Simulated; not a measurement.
# Rh5Sr2B4, PBE: a self-consistent calculation at fixed positions

Program: an electronic-structure code (development build), plane waves with its own PAW datasets. The cell is disordered. It was generated, and needn't be a real material.

## Input

Lengths are in Å, energies in eV and positions fractional. Keys for the starting density, mixing and convergence are left out.

```yaml
crystal:
  lattice:
    - [5.789084, -0.862145, -1.25537]
    - [1.050261, 5.674327, -0.48091]
    - [0.120146, 0.461147, 5.082048]
  atoms:
    - { symbol: Rh, position: [0.155011, 0.107907, 0.822246] }
    - { symbol: Rh, position: [0.778721, 0.970008, 0.30162] }
    - { symbol: Rh, position: [0.168319, 0.495027, 0.570275] }
    - { symbol: Rh, position: [0.853844, 0.591242, 0.03684] }
    - { symbol: Rh, position: [0.69173, 0.279716, 0.70015] }
    - { symbol: Sr, position: [0.4438, 0.41519, 0.166344] }
    - { symbol: Sr, position: [0.310334, 0.920428, 0.362123] }
    - { symbol: B, position: [0.161557, 0.728773, 0.916112] }
    - { symbol: B, position: [0.992583, 0.231119, 0.157708] }
    - { symbol: B, position: [0.836012, 0.916835, 0.792751] }
    - { symbol: B, position: [0.656962, 0.649369, 0.556241] }
kpoints:
  mp_grid: { grid: [3, 3, 4], shift: [0.5, 0.0, 0.0] }
magnetization:
  spin_polarized: false
scf:
  occupations: { method: fermi_dirac, width: 0.0224 }
  lower_state_search: "off"
hamiltonian:
  pseudopotentials: { kind: paw }
  xc: pbe
basis:
  ecutwfc: 420
```

## Result

- Free energy: -39721.3874 eV per cell, -3611.0352 eV per atom (its zero depends on the PAW datasets)
- Energy extrapolated to zero smearing: -39721.3804 eV per cell
- Valence electrons: 117
- k-points at the start of the run: 19
- Spin: not polarised

Electrons near each atom are the smooth valence density's integral over a sphere (radii in Å: Rh 1.40, Sr 1.40, B 1.15). The spheres may overlap, only waves up to 11 Å⁻¹ are summed, and the values aren't ionic charges.

| Atom | Electrons |
|---|---|
| Rh 1 | 16.38 |
| Rh 2 | 16.18 |
| Rh 3 | 16.12 |
| Rh 4 | 16.34 |
| Rh 5 | 16.23 |
| Sr 6 | 8.35 |
| Sr 7 | 8.36 |
| B 8 | 2.67 |
| B 9 | 2.59 |
| B 10 | 2.62 |
| B 11 | 2.47 |

Long-wave Fourier components of the smooth valence density, as its integral over the cell times exp(-iG·r), in electrons:

| h k l | d, Å | Re | Im |
|---|---|---|---|
| 1 0 0 | 5.857 | 15.4 | 7.24 |
| 0 1 0 | 5.782 | -3.20 | -10.7 |
| 0 0 1 | 5.001 | -1.11 | 6.05 |
| 1 0 -1 | 4.245 | -2.34 | 0.76 |
| 1 1 0 | 4.232 | -1.32 | 7.35 |
| 1 -1 0 | 4.006 | 2.22 | -2.97 |
| 0 1 1 | 3.822 | 16.3 | -4.19 |
| 0 1 -1 | 3.744 | -20.8 | 9.55 |
| 1 0 1 | 3.476 | 16.3 | 13.5 |
| 1 1 -1 | 3.458 | -17.6 | -22.4 |
| 1 -1 -1 | 3.387 | 3.90 | -15.6 |
| 1 1 1 | 3.043 | 4.51 | -7.74 |
| 2 0 0 | 2.929 | -29.8 | -7.10 |
| 1 -1 1 | 2.919 | 20.8 | -24.8 |

This state isn't known to be the ground state.
